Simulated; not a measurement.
# As2Rh2La2, PBE: a self-consistent calculation at fixed positions

Program: an electronic-structure code (development build), plane waves with its own PAW datasets. The cell is strained, with displaced atoms. It was generated, and needn't be a real material.

## Input

Lengths are in Å, energies in eV and positions fractional. Keys for the starting density, mixing and convergence are left out.

```yaml
crystal:
  lattice:
    - [0.002118, 4.043146, -0.07857]
    - [4.05528, 0.002118, 0.084617]
    - [1.877634, 2.162903, -7.586891]
  atoms:
    - { symbol: As, position: [0.050657, 0.968954, 0.997321] }
    - { symbol: As, position: [0.746576, 0.267145, 0.490835] }
    - { symbol: Rh, position: [0.150227, 0.160121, 0.677156] }
    - { symbol: Rh, position: [0.925108, 0.422814, 0.181468] }
    - { symbol: La, position: [0.562089, 0.58175, 0.843475] }
    - { symbol: La, position: [0.339012, 0.826126, 0.349128] }
kpoints:
  mp_grid: { grid: [5, 5, 3], shift: [0.5, 0.5, 0.0] }
magnetization:
  spin_polarized: false
scf:
  occupations: { method: fermi_dirac }
  lower_state_search: "off"
hamiltonian:
  pseudopotentials: { kind: paw }
  xc: pbe
basis:
  ecutwfc: 420
```

## Result

- Free energy: -35024.3975 eV per cell, -5837.3996 eV per atom (its zero depends on the PAW datasets)
- Energy extrapolated to zero smearing: -35024.3431 eV per cell
- Valence electrons: 86
- k-points at the start of the run: 38
- Spin: not polarised

Electrons near each atom are the smooth valence density's integral over a sphere (radii in Å: As 1.40, Rh 1.40, La 1.40). The spheres may overlap, only waves up to 11 Å⁻¹ are summed, and the values aren't ionic charges.

| Atom | Electrons |
|---|---|
| As 1 | 14.49 |
| As 2 | 14.52 |
| Rh 3 | 16.47 |
| Rh 4 | 16.54 |
| La 5 | 8.31 |
| La 6 | 8.30 |

Long-wave Fourier components of the smooth valence density, as its integral over the cell times exp(-iG·r), in electrons:

| h k l | d, Å | Re | Im |
|---|---|---|---|
| 0 0 1 | 7.581 | -0.63 | -0.57 |
| 0 1 0 | 3.956 | 3.32 | -18.2 |
| 1 0 1 | 3.942 | 21.2 | -9.64 |
| 0 1 1 | 3.876 | 5.97 | 25.0 |
| 1 0 0 | 3.868 | 21.3 | 0.72 |
| 0 0 2 | 3.791 | 3.01 | -7.35 |
| 0 1 -1 | 3.227 | -3.38 | 3.50 |
| 1 0 2 | 3.216 | -1.02 | -8.82 |
| 0 1 2 | 3.101 | -3.11 | 0.30 |
| 1 0 -1 | 3.099 | 1.35 | -0.09 |
| 1 1 1 | 2.865 | 0.11 | 2.58 |
| 1 -1 0 | 2.858 | -1.22 | -4.54 |
| 1 -1 1 | 2.725 | 12.3 | 20.3 |
| 1 1 0 | 2.682 | 12.9 | -24.2 |

This state isn't known to be the ground state.
